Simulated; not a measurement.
# NaYS2, a composed functional: a self-consistent calculation at fixed positions

Program: an electronic-structure code (development build), plane waves with its own PAW datasets. The cell is a known structure type with other elements put in, then strained and with its atoms displaced. It was generated, and needn't be a real material.

## Input

Lengths are in Å, energies in eV and positions fractional. Keys for the starting density, mixing and convergence are left out.

```yaml
crystal:
  lattice:
    - [2.015947, 3.499371, 0.007098]
    - [-2.02435, 3.504223, 0.00659]
    - [-2.020711, 1.182734, 6.65384]
  atoms:
    - { symbol: Na, position: [0.992434, 0.040004, 0.966231] }
    - { symbol: "Y", position: [0.421808, 0.043016, 0.474386] }
    - { symbol: S, position: [0.28028, 0.498464, 0.74923] }
    - { symbol: S, position: [0.775126, 0.40071, 0.323925] }
kpoints:
  mp_grid: { grid: [5, 5, 3], shift: [0.5, 0.5, 0.5] }
magnetization:
  spin_polarized: false
scf:
  occupations: { method: fermi_dirac }
  lower_state_search: "off"
hamiltonian:
  pseudopotentials: { kind: paw }
  xc: { exchange: r2scan, correlation: pbesol }
basis:
  ecutwfc: 500
```

## Result

- Free energy: -7181.9588 eV per cell, -1795.4897 eV per atom (its zero depends on the PAW datasets)
- Energy extrapolated to zero smearing: -7181.9588 eV per cell
- Valence electrons: 32
- k-points at the start of the run: 38
- Spin: not polarised

Electrons near each atom are the smooth valence density's integral over a sphere (radii in Å: Na 1.40, Y 1.40, S 1.32). The spheres may overlap, only waves up to 11 Å⁻¹ are summed, and the values aren't ionic charges.

| Atom | Electrons |
|---|---|
| Na 1 | 8.26 |
| Y 2 | 8.96 |
| S 3 | 5.39 |
| S 4 | 5.63 |

Long-wave Fourier components of the smooth valence density, as its integral over the cell times exp(-iG·r), in electrons:

| h k l | d, Å | Re | Im |
|---|---|---|---|
| 0 0 1 | 6.652 | -3.23 | 0.99 |
| 0 1 1 | 3.452 | 0.51 | 0.37 |
| 1 1 0 | 3.447 | 3.15 | -2.46 |
| 1 0 0 | 3.445 | 1.64 | -2.45 |
| 0 0 2 | 3.326 | 6.77 | 7.29 |
| 1 1 1 | 3.308 | 5.93 | 2.79 |
| 0 1 0 | 3.304 | 6.51 | -5.20 |
| 1 0 -1 | 3.297 | 6.12 | 0.43 |
| 0 1 2 | 2.869 | 16.4 | 0.69 |
| 1 0 1 | 2.866 | 14.7 | 2.74 |
| 1 1 -1 | 2.861 | 14.8 | -0.80 |
| 1 1 2 | 2.637 | 2.93 | -1.12 |
| 0 1 -1 | 2.631 | 3.44 | 0.18 |
| 1 0 -2 | 2.627 | 3.32 | -2.59 |

This state isn't known to be the ground state.
